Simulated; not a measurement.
# F8Na2Hf2, r2SCAN: a self-consistent calculation at fixed positions

Program: an electronic-structure code (development build), plane waves with its own PAW datasets. The cell is a known structure type with other elements put in, at an estimated volume. It was generated, and needn't be a real material.

## Input

Lengths are in Å, energies in eV and positions fractional. Keys for the starting density, mixing and convergence are left out.

```yaml
crystal:
  lattice:
    - [0.0, 5.62437, 0.0]
    - [5.62437, 0.0, 0.0]
    - [2.812185, 2.812185, -5.230465]
  atoms:
    - { symbol: F, position: [0.812, 0.312, 0.73] }
    - { symbol: F, position: [0.312, 0.458, 0.73] }
    - { symbol: F, position: [0.458, 0.958, 0.73] }
    - { symbol: F, position: [0.958, 0.812, 0.73] }
    - { symbol: F, position: [0.688, 0.542, 0.27] }
    - { symbol: F, position: [0.188, 0.688, 0.27] }
    - { symbol: F, position: [0.042, 0.188, 0.27] }
    - { symbol: F, position: [0.542, 0.042, 0.27] }
    - { symbol: Na, position: [0.25, 0.25, 0.5] }
    - { symbol: Na, position: [0.75, 0.75, 0.5] }
    - { symbol: Hf, position: [0.5, 0.0, 0.0] }
    - { symbol: Hf, position: [0.0, 0.5, 0.0] }
kpoints:
  mp_grid: { grid: [4, 4, 4], shift: [0.0, 0.0, 0.5] }
magnetization:
  spin_polarized: false
scf:
  occupations: { method: fermi_dirac, width: 0.1085 }
  lower_state_search: "off"
hamiltonian:
  pseudopotentials: { kind: paw }
  xc: r2scan
basis:
  ecutwfc: 500
```

## Result

- Free energy: -40936.8851 eV per cell, -3411.4071 eV per atom (its zero depends on the PAW datasets)
- Energy extrapolated to zero smearing: -40936.8121 eV per cell
- Valence electrons: 126
- k-points at the start of the run: 11
- Spin: not polarised

Electrons near each atom are the smooth valence density's integral over a sphere (radii in Å: F 0.96, Na 1.40, Hf 1.40). The spheres may overlap, only waves up to 11 Å⁻¹ are summed, and the values aren't ionic charges.

| Atom | Electrons |
|---|---|
| F 1 | 6.77 |
| F 2 | 6.77 |
| F 3 | 6.77 |
| F 4 | 6.77 |
| F 5 | 6.77 |
| F 6 | 6.77 |
| F 7 | 6.77 |
| F 8 | 6.77 |
| Na 9 | 8.33 |
| Na 10 | 8.33 |
| Hf 11 | 24.21 |
| Hf 12 | 24.21 |

Long-wave Fourier components of the smooth valence density, as its integral over the cell times exp(-iG·r), in electrons:

| h k l | d, Å | Re | Im |
|---|---|---|---|
| 0 0 1 | 5.231 | 21.7 | 0.00 |
| 1 1 1 | 3.977 | -35.0 | 0.00 |
| 1 -1 0 | 3.977 | -35.0 | 0.00 |
| 1 1 0 | 3.166 | -48.2 | 0.00 |
| 1 1 2 | 3.166 | -48.2 | 0.00 |
| 1 -1 1 | 3.166 | -48.2 | 0.00 |
| 1 -1 -1 | 3.166 | -48.2 | 0.00 |
| 0 2 1 | 2.812 | 20.3 | 0.00 |
| 2 0 1 | 2.812 | 20.3 | 0.00 |
| 0 0 2 | 2.615 | 4.87 | 0.00 |
| 0 2 0 | 2.477 | 20.8 | 0.00 |
| 0 2 2 | 2.477 | 20.8 | 0.00 |
| 2 0 0 | 2.477 | 20.8 | 0.00 |
| 2 0 2 | 2.477 | 20.8 | 0.00 |

This state isn't known to be the ground state.
